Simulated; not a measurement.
# GeSe4Cu2Cd, PBE: a self-consistent calculation at fixed positions

Program: an electronic-structure code (development build), plane waves with its own PAW datasets. The cell is a crystal's, with a point defect. It was generated, and needn't be a real material.

## Input

Lengths are in Å, energies in eV and positions fractional. Keys for the starting density, mixing and convergence are left out.

```yaml
crystal:
  lattice:
    - [0.088978, 5.646697, 0.107361]
    - [5.761205, 0.088978, -0.003501]
    - [2.928458, 2.764615, -5.706602]
  atoms:
    - { symbol: Ge, position: [0.501741, 0.510887, 0.999558] }
    - { symbol: Se, position: [0.274382, 0.755101, 0.48672] }
    - { symbol: Cu, position: [0.756649, 0.254423, 0.499579] }
    - { symbol: Se, position: [0.400137, 0.416168, 0.741206] }
    - { symbol: Cu, position: [0.595446, 0.11724, 0.279361] }
    - { symbol: Se, position: [0.880311, 0.865012, 0.721587] }
    - { symbol: Se, position: [0.1262, 0.578329, 0.272754] }
    - { symbol: Cd, position: [0.016384, 0.983852, 0.014309] }
kpoints:
  mp_grid: { grid: [4, 4, 3], shift: [0.5, 0.5, 0.0] }
magnetization:
  spin_polarized: false
scf:
  occupations: { method: fermi_dirac }
  lower_state_search: "off"
hamiltonian:
  pseudopotentials: { kind: paw }
  xc: pbe
basis:
  ecutwfc: 420
```

## Result

- Free energy: -47673.9266 eV per cell, -5959.2408 eV per atom (its zero depends on the PAW datasets)
- Energy extrapolated to zero smearing: -47673.8759 eV per cell
- Valence electrons: 136
- k-points at the start of the run: 24
- Spin: not polarised

Electrons near each atom are the smooth valence density's integral over a sphere (radii in Å: Ge 1.40, Se 1.40, Cu 1.40, Cd 1.40). The spheres may overlap, only waves up to 11 Å⁻¹ are summed, and the values aren't ionic charges.

| Atom | Electrons |
|---|---|
| Ge 1 | 13.01 |
| Se 2 | 15.17 |
| Cu 3 | 18.52 |
| Se 4 | 15.16 |
| Cu 5 | 18.50 |
| Se 6 | 15.10 |
| Se 7 | 15.19 |
| Cd 8 | 18.70 |

Long-wave Fourier components of the smooth valence density, as its integral over the cell times exp(-iG·r), in electrons:

| h k l | d, Å | Re | Im |
|---|---|---|---|
| 0 0 1 | 5.755 | -10.2 | -6.02 |
| 0 1 1 | 5.155 | -3.48 | 0.79 |
| 0 1 0 | 5.146 | 2.84 | -2.54 |
| 1 0 0 | 5.142 | -1.92 | 3.30 |
| 1 0 1 | 4.994 | 3.82 | -5.04 |
| 1 1 1 | 4.095 | 2.52 | 4.59 |
| 1 -1 0 | 3.969 | -5.29 | 0.81 |
| 1 1 0 | 3.377 | 48.8 | 44.3 |
| 1 -1 -1 | 3.310 | 51.0 | -52.1 |
| 1 1 2 | 3.297 | 49.5 | -52.6 |
| 1 0 -1 | 3.229 | 6.93 | -8.77 |
| 1 -1 1 | 3.226 | 52.6 | 43.6 |
| 0 1 2 | 3.196 | 8.51 | -2.72 |
| 0 1 -1 | 3.190 | 8.78 | 10.4 |

This state isn't known to be the ground state.
